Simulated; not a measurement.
# Sn4Se3, a composed functional: a self-consistent calculation at fixed positions

Program: an electronic-structure code (development build), plane waves with its own PAW datasets. The cell is a crystal's, with a point defect. It was generated, and needn't be a real material.

## Input

Lengths are in Å, energies in eV and positions fractional. Keys for the starting density, mixing and convergence are left out.

```yaml
crystal:
  lattice:
    - [1.96615, 3.417534, -0.001792]
    - [-1.967784, 3.418477, -0.000628]
    - [-0.005035, -0.00604, 17.04727]
  atoms:
    - { symbol: Sn, position: [0.323877, 0.317404, 0.159331] }
    - { symbol: Sn, position: [0.638672, 0.718025, 0.666917] }
    - { symbol: Sn, position: [0.381943, 0.305436, 0.345595] }
    - { symbol: Sn, position: [0.658988, 0.66121, 0.826197] }
    - { symbol: Se, position: [0.756522, 0.628419, 0.106288] }
    - { symbol: Se, position: [0.30392, 0.340246, 0.895723] }
    - { symbol: Se, position: [0.732294, 0.59382, 0.40116] }
kpoints:
  mp_grid: { grid: [5, 5, 1], shift: [0.0, 0.0, 0.0] }
magnetization:
  spin_polarized: false
scf:
  occupations: { method: fermi_dirac }
  lower_state_search: "off"
hamiltonian:
  pseudopotentials: { kind: paw }
  xc: { exchange: pbe, correlation: lda }
basis:
  ecutwfc: 420
```

## Result

- Free energy: -40843.2859 eV per cell, -5834.7551 eV per atom (its zero depends on the PAW datasets)
- Energy extrapolated to zero smearing: -40843.2044 eV per cell
- Valence electrons: 104
- k-points at the start of the run: 13
- Spin: not polarised

Electrons near each atom are the smooth valence density's integral over a sphere (radii in Å: Sn 1.40, Se 1.40). The spheres may overlap, only waves up to 11 Å⁻¹ are summed, and the values aren't ionic charges.

| Atom | Electrons |
|---|---|
| Sn 1 | 12.67 |
| Sn 2 | 12.10 |
| Sn 3 | 12.50 |
| Sn 4 | 12.42 |
| Se 5 | 15.49 |
| Se 6 | 15.17 |
| Se 7 | 15.33 |

Long-wave Fourier components of the smooth valence density, as its integral over the cell times exp(-iG·r), in electrons:

| h k l | d, Å | Re | Im |
|---|---|---|---|
| 0 0 1 | 17.047 | 11.2 | -8.12 |
| 0 0 2 | 8.524 | -11.5 | 13.8 |
| 0 0 3 | 5.682 | -7.27 | -19.2 |
| 0 0 4 | 4.262 | -55.9 | 8.71 |
| 1 1 0 | 3.418 | -40.3 | -8.86 |
| 0 1 0 | 3.410 | -37.8 | 4.83 |
| 0 0 5 | 3.409 | -8.47 | 3.52 |
| 1 0 0 | 3.409 | -26.2 | 12.7 |
| 1 1 -1 | 3.352 | -17.8 | 4.91 |
| 1 1 1 | 3.351 | 1.06 | 12.2 |
| 0 1 1 | 3.344 | -18.0 | -0.23 |
| 0 1 -1 | 3.344 | 8.01 | -13.7 |
| 1 0 -1 | 3.343 | 3.98 | -7.57 |
| 1 0 1 | 3.342 | -2.91 | -12.1 |

This state isn't known to be the ground state.
